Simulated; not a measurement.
# Se4In2Tl2, r2SCAN: a self-consistent calculation at fixed positions

Program: an electronic-structure code (development build), plane waves with its own PAW datasets. The cell is strained, with displaced atoms. It was generated, and needn't be a real material.

## Input

Lengths are in Å, energies in eV and positions fractional. Keys for the starting density, mixing and convergence are left out.

```yaml
crystal:
  lattice:
    - [-3.792295, 4.058778, 3.196556]
    - [3.829435, -4.228381, 3.439462]
    - [3.814876, 4.250962, -3.395825]
  atoms:
    - { symbol: Se, position: [0.697862, 0.175237, 0.834639] }
    - { symbol: Se, position: [0.176959, 0.316894, 0.466972] }
    - { symbol: Se, position: [0.302684, 0.807003, 0.118338] }
    - { symbol: Se, position: [0.788524, 0.689004, 0.521379] }
    - { symbol: In, position: [0.205276, 0.201987, 0.99642] }
    - { symbol: In, position: [0.754459, 0.708949, 0.983925] }
    - { symbol: Tl, position: [0.772926, 0.253943, 0.495275] }
    - { symbol: Tl, position: [0.226225, 0.731001, 0.450639] }
kpoints:
  mp_grid: { grid: [4, 4, 3], shift: [0.0, 0.0, 0.0] }
magnetization:
  spin_polarized: false
scf:
  occupations: { method: gaussian, width: 0.0456 }
  lower_state_search: "off"
hamiltonian:
  pseudopotentials: { kind: paw }
  xc: r2scan
basis:
  ecutwfc: 500
```

## Result

- Free energy: -56054.6322 eV per cell, -7006.8290 eV per atom (its zero depends on the PAW datasets)
- Energy extrapolated to zero smearing: -56054.6321 eV per cell
- Valence electrons: 116
- k-points at the start of the run: 26
- Spin: not polarised

Electrons near each atom are the smooth valence density's integral over a sphere (radii in Å: Se 1.40, In 1.40, Tl 1.40). The spheres may overlap, only waves up to 11 Å⁻¹ are summed, and the values aren't ionic charges.

| Atom | Electrons |
|---|---|
| Se 1 | 15.02 |
| Se 2 | 15.08 |
| Se 3 | 15.02 |
| Se 4 | 14.93 |
| In 5 | 11.31 |
| In 6 | 11.30 |
| Tl 7 | 11.41 |
| Tl 8 | 11.35 |

Long-wave Fourier components of the smooth valence density, as the integral over the cell of the density times exp(-iG·r), in electrons:

| h k l | d, Å | Re | Im |
|---|---|---|---|
| 0 0 1 | 5.640 | -9.28 | -0.59 |
| 1 -1 0 | 5.606 | -7.45 | 1.90 |
| 0 1 -1 | 5.310 | 2.18 | 0.76 |
| 1 0 0 | 5.060 | 6.56 | 1.46 |
| 0 1 0 | 5.037 | -0.72 | 0.87 |
| 1 0 -1 | 4.980 | 13.3 | -2.28 |
| 1 -1 1 | 4.151 | 3.15 | -3.65 |
| 1 -1 -1 | 3.822 | -0.30 | -6.40 |
| 1 1 -1 | 3.315 | 15.5 | -4.48 |
| 1 -2 1 | 3.258 | 31.8 | 4.92 |
| 0 1 -2 | 3.255 | -32.8 | 6.13 |
| 1 0 1 | 3.152 | -34.3 | -5.05 |
| 2 -1 0 | 3.126 | 26.1 | 4.36 |
| 1 -2 0 | 3.110 | -32.4 | -1.08 |

This state isn't known to be the ground state.
